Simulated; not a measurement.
# Pb2O2Cd2Au3In3La3, r2SCAN: a self-consistent calculation at fixed positions

Program: an electronic-structure code (development build), plane waves with its own PAW datasets. The cell is a stack of two films. It was generated, and needn't be a real material.

## Input

Lengths are in Å, energies in eV and positions fractional. Keys for the starting density, mixing and convergence are left out.

```yaml
crystal:
  lattice:
    - [7.300419, 0.065518, -0.094665]
    - [-0.037557, -4.182494, -0.026767]
    - [-0.154295, 0.076109, 12.096193]
  atoms:
    - { symbol: Pb, position: [0.055959, 0.908179, 0.242573] }
    - { symbol: Pb, position: [0.78273, 0.449271, 0.074225] }
    - { symbol: O, position: [0.40492, 0.422492, 0.236414] }
    - { symbol: O, position: [0.424476, 0.92534, 0.07968] }
    - { symbol: Cd, position: [0.608482, 0.926066, 0.218971] }
    - { symbol: Cd, position: [0.252763, 0.438876, 0.075898] }
    - { symbol: Au, position: [0.270484, 0.182055, 0.893219] }
    - { symbol: In, position: [0.504499, 0.693752, 0.888983] }
    - { symbol: In, position: [0.162731, 0.713311, 0.742617] }
    - { symbol: In, position: [0.656713, 0.660335, 0.426616] }
    - { symbol: Au, position: [0.774193, 0.656866, 0.669072] }
    - { symbol: Au, position: [0.245909, 0.643072, 0.463979] }
    - { symbol: La, position: [0.843637, 0.156613, 0.878114] }
    - { symbol: La, position: [0.962757, 0.186006, 0.526185] }
    - { symbol: La, position: [0.460507, 0.184194, 0.623381] }
kpoints:
  mp_grid: { grid: [3, 4, 2], shift: [0.0, 0.5, 0.0] }
magnetization:
  spin_polarized: false
scf:
  occupations: { method: fermi_dirac }
  lower_state_search: "off"
hamiltonian:
  pseudopotentials: { kind: paw }
  xc: r2scan
total_charge: 2
basis:
  ecutwfc: 500
```

## Result

- Free energy: -116658.3870 eV per cell, -7777.2258 eV per atom (its zero depends on the PAW datasets)
- Energy extrapolated to zero smearing: -116658.2285 eV per cell
- Valence electrons: 207
- k-points at the start of the run: 12
- Spin: not polarised

Electrons near each atom are the smooth valence density's integral over a sphere (radii in Å: Pb 1.40, O 0.95, Cd 1.40, Au 1.40, In 1.40, La 1.40). The spheres may overlap, only waves up to 11 Å⁻¹ are summed, and the values aren't ionic charges.

| Atom | Electrons |
|---|---|
| Pb 1 | 11.80 |
| Pb 2 | 12.08 |
| O 3 | 5.41 |
| O 4 | 5.50 |
| Cd 5 | 18.67 |
| Cd 6 | 18.76 |
| Au 7 | 17.98 |
| In 8 | 11.48 |
| In 9 | 11.46 |
| In 10 | 11.37 |
| Au 11 | 17.90 |
| Au 12 | 17.79 |
| La 13 | 8.23 |
| La 14 | 8.15 |
| La 15 | 8.11 |

Long-wave Fourier components of the smooth valence density, as its integral over the cell times exp(-iG·r), in electrons:

| h k l | d, Å | Re | Im |
|---|---|---|---|
| 0 0 1 | 12.092 | 14.7 | -1.95 |
| 1 0 0 | 7.298 | -16.7 | -14.9 |
| 1 0 -1 | 6.321 | -12.1 | -24.1 |
| 1 0 1 | 6.178 | -9.29 | -4.10 |
| 0 0 2 | 6.046 | 2.44 | -12.1 |
| 1 0 -2 | 4.716 | -15.9 | -14.9 |
| 1 0 2 | 4.598 | 15.4 | -20.9 |
| 0 1 0 | 4.182 | -15.2 | 23.6 |
| 0 0 3 | 4.031 | -20.2 | 2.00 |
| 0 1 -1 | 3.968 | -0.27 | -19.0 |
| 0 1 1 | 3.936 | 7.05 | -34.1 |
| 1 -1 0 | 3.657 | 12.9 | 15.6 |
| 2 0 0 | 3.649 | -39.9 | -7.54 |
| 1 1 0 | 3.600 | -15.3 | -0.23 |

This state isn't known to be the ground state.
